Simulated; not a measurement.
# K4Ag2Se8Nb2, a composed functional: a self-consistent calculation at fixed positions

Program: an electronic-structure code (development build), plane waves with its own PAW datasets. The cell is a slab in vacuum. It was generated, and needn't be a real material.

## Input

Lengths are in Å, energies in eV and positions fractional. Keys for the starting density, mixing and convergence are left out.

```yaml
crystal:
  lattice:
    - [7.635175, 0.0, 0.0]
    - [-1.257471, 12.094654, 0.0]
    - [0.0, 0.0, 13.235725]
  atoms:
    - { symbol: K, position: [0.818285, 0.087741, 0.103567] }
    - { symbol: K, position: [0.026631, 0.294196, 0.362823] }
    - { symbol: K, position: [0.288545, 0.879268, 0.053918] }
    - { symbol: K, position: [0.40963, 0.556459, 0.202904] }
    - { symbol: Ag, position: [0.934583, 0.693799, 0.224992] }
    - { symbol: Ag, position: [0.507565, 0.163091, 0.338555] }
    - { symbol: Se, position: [0.220459, 0.069747, 0.233159] }
    - { symbol: Se, position: [0.768957, 0.0383, 0.383381] }
    - { symbol: Se, position: [0.60822, 0.307693, 0.20359] }
    - { symbol: Se, position: [0.120618, 0.332759, 0.104077] }
    - { symbol: Se, position: [0.215372, 0.783715, 0.33071] }
    - { symbol: Se, position: [0.701516, 0.824435, 0.185984] }
    - { symbol: Se, position: [0.838765, 0.53549, 0.370429] }
    - { symbol: Se, position: [0.992564, 0.623688, 0.047171] }
    - { symbol: Nb, position: [0.767077, 0.738734, 0.025718] }
    - { symbol: Nb, position: [0.34715, 0.218944, 0.127044] }
kpoints:
  mp_grid: { grid: [3, 2, 1], shift: [0.0, 0.0, 0.0] }
magnetization:
  spin_polarized: false
scf:
  occupations: { method: fermi_dirac }
  lower_state_search: "off"
hamiltonian:
  pseudopotentials: { kind: paw }
  xc: { exchange: r2scan, correlation: pbe }
basis:
  ecutwfc: 500
```

## Result

- Free energy: -74325.3518 eV per cell, -4645.3345 eV per atom (its zero depends on the PAW datasets)
- Energy extrapolated to zero smearing: -74325.0560 eV per cell
- Valence electrons: 228
- k-points at the start of the run: 4
- Spin: not polarised

Electrons near each atom are the smooth valence density's integral over a sphere (radii in Å: K 1.40, Ag 1.40, Se 1.40, Nb 1.40). The spheres may overlap, only waves up to 11 Å⁻¹ are summed, and the values aren't ionic charges.

| Atom | Electrons |
|---|---|
| K 1 | 7.80 |
| K 2 | 7.80 |
| K 3 | 7.80 |
| K 4 | 7.80 |
| Ag 5 | 18.03 |
| Ag 6 | 17.97 |
| Se 7 | 15.06 |
| Se 8 | 14.78 |
| Se 9 | 15.13 |
| Se 10 | 15.11 |
| Se 11 | 14.71 |
| Se 12 | 15.04 |
| Se 13 | 14.75 |
| Se 14 | 15.13 |
| Nb 15 | 11.24 |
| Nb 16 | 11.36 |

Long-wave Fourier components of the smooth valence density, as its integral over the cell times exp(-iG·r), in electrons:

| h k l | d, Å | Re | Im |
|---|---|---|---|
| 0 0 1 | 13.236 | 35.1 | -163 |
| 0 1 0 | 12.095 | 7.72 | 3.16 |
| 0 1 1 | 8.928 | -17.4 | 5.52 |
| 0 1 -1 | 8.928 | -5.31 | 24.7 |
| 1 0 0 | 7.594 | 21.6 | 16.4 |
| 1 -1 0 | 6.754 | -5.88 | -42.2 |
| 0 0 2 | 6.618 | -41.4 | -16.0 |
| 1 0 1 | 6.587 | 19.8 | -15.7 |
| 1 0 -1 | 6.587 | 4.64 | -4.56 |
| 1 1 0 | 6.151 | -47.1 | 29.1 |
| 0 2 0 | 6.047 | -42.4 | -30.7 |
| 1 -1 1 | 6.016 | -11.6 | 0.17 |
| 1 -1 -1 | 6.016 | 59.8 | -4.52 |
| 0 1 2 | 5.806 | -8.70 | 19.9 |

This state isn't known to be the ground state.
